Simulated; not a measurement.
# Re2Li4O6, a composed functional: a self-consistent calculation at fixed positions

Program: an electronic-structure code (development build), plane waves with its own PAW datasets. The cell matches entry 1529747 of the Crystallography Open Database, at 1.018 times its volume per atom.

## Input

Lengths are in Å, energies in eV and positions fractional. Keys for the starting density, mixing and convergence are left out.

```yaml
crystal:
  lattice:
    - [5.000083, 0.0, 0.0]
    - [-2.500041, 4.3302, 0.0]
    - [-2.500041, 1.443397, 4.958069]
  atoms:
    - { symbol: Re, position: [0.0, 0.0, 0.0] }
    - { symbol: Re, position: [0.5, 0.5, 0.5] }
    - { symbol: Li, position: [0.312, 0.688, 0.936] }
    - { symbol: Li, position: [0.812, 0.188, 0.436] }
    - { symbol: Li, position: [0.169, 0.831, 0.507] }
    - { symbol: Li, position: [0.669, 0.331, 0.007] }
    - { symbol: O, position: [0.8971, 0.7369, 0.7653] }
    - { symbol: O, position: [0.2631, 0.3949, 0.7653] }
    - { symbol: O, position: [0.6051, 0.1029, 0.7653] }
    - { symbol: O, position: [0.7631, 0.6029, 0.2653] }
    - { symbol: O, position: [0.1051, 0.2369, 0.2653] }
    - { symbol: O, position: [0.3971, 0.8949, 0.2653] }
kpoints:
  mp_grid: { grid: [4, 4, 4], shift: [0.0, 0.0, 0.5] }
magnetization:
  spin_polarized: false
scf:
  occupations: { method: fermi_dirac, width: 0.0198 }
  lower_state_search: "off"
hamiltonian:
  pseudopotentials: { kind: paw }
  xc:
    exchange: { pbe: { weight: 1.0, kappa: 1.288, mu: 0.1638 } }
    correlation: pbesol
basis:
  ecutwfc: 420
```

## Result

- Free energy: -25822.1759 eV per cell, -2151.8480 eV per atom (its zero depends on the PAW datasets)
- Energy extrapolated to zero smearing: -25822.1705 eV per cell
- Valence electrons: 78
- k-points at the start of the run: 10
- Spin: not polarised

Electrons near each atom are the smooth valence density's integral over a sphere (radii in Å: Re 1.40, Li 1.40, O 0.95). The spheres may overlap, only waves up to 11 Å⁻¹ are summed, and the values aren't ionic charges.

| Atom | Electrons |
|---|---|
| Re 1 | 14.06 |
| Re 2 | 14.06 |
| Li 3 | 3.69 |
| Li 4 | 3.69 |
| Li 5 | 3.83 |
| Li 6 | 3.83 |
| O 7 | 5.75 |
| O 8 | 5.75 |
| O 9 | 5.75 |
| O 10 | 5.75 |
| O 11 | 5.75 |
| O 12 | 5.75 |

Long-wave Fourier components of the smooth valence density, as its integral over the cell times exp(-iG·r), in electrons:

| h k l | d, Å | Re | Im |
|---|---|---|---|
| 1 -1 0 | 3.742 | 16.6 | -1.60 |
| 0 1 1 | 3.742 | 16.6 | -1.60 |
| 1 0 -1 | 3.742 | 16.6 | 1.60 |
| 1 0 1 | 2.821 | 11.7 | -0.85 |
| 1 -1 -2 | 2.821 | 11.7 | 0.85 |
| 0 1 -1 | 2.821 | 11.7 | 0.85 |
| 1 1 0 | 2.500 | 8.45 | 0.00 |
| 2 -1 -1 | 2.500 | 8.45 | 0.00 |
| 1 -2 -1 | 2.500 | 8.45 | 0.00 |
| 0 0 2 | 2.479 | -4.04 | 6.72 |
| 1 1 -1 | 2.232 | 17.5 | 1.70 |
| 1 -2 0 | 2.232 | -17.5 | 1.70 |
| 2 -1 0 | 2.232 | 17.5 | -1.70 |
| 2 -1 -2 | 2.232 | -17.5 | -1.70 |

This state isn't known to be the ground state.
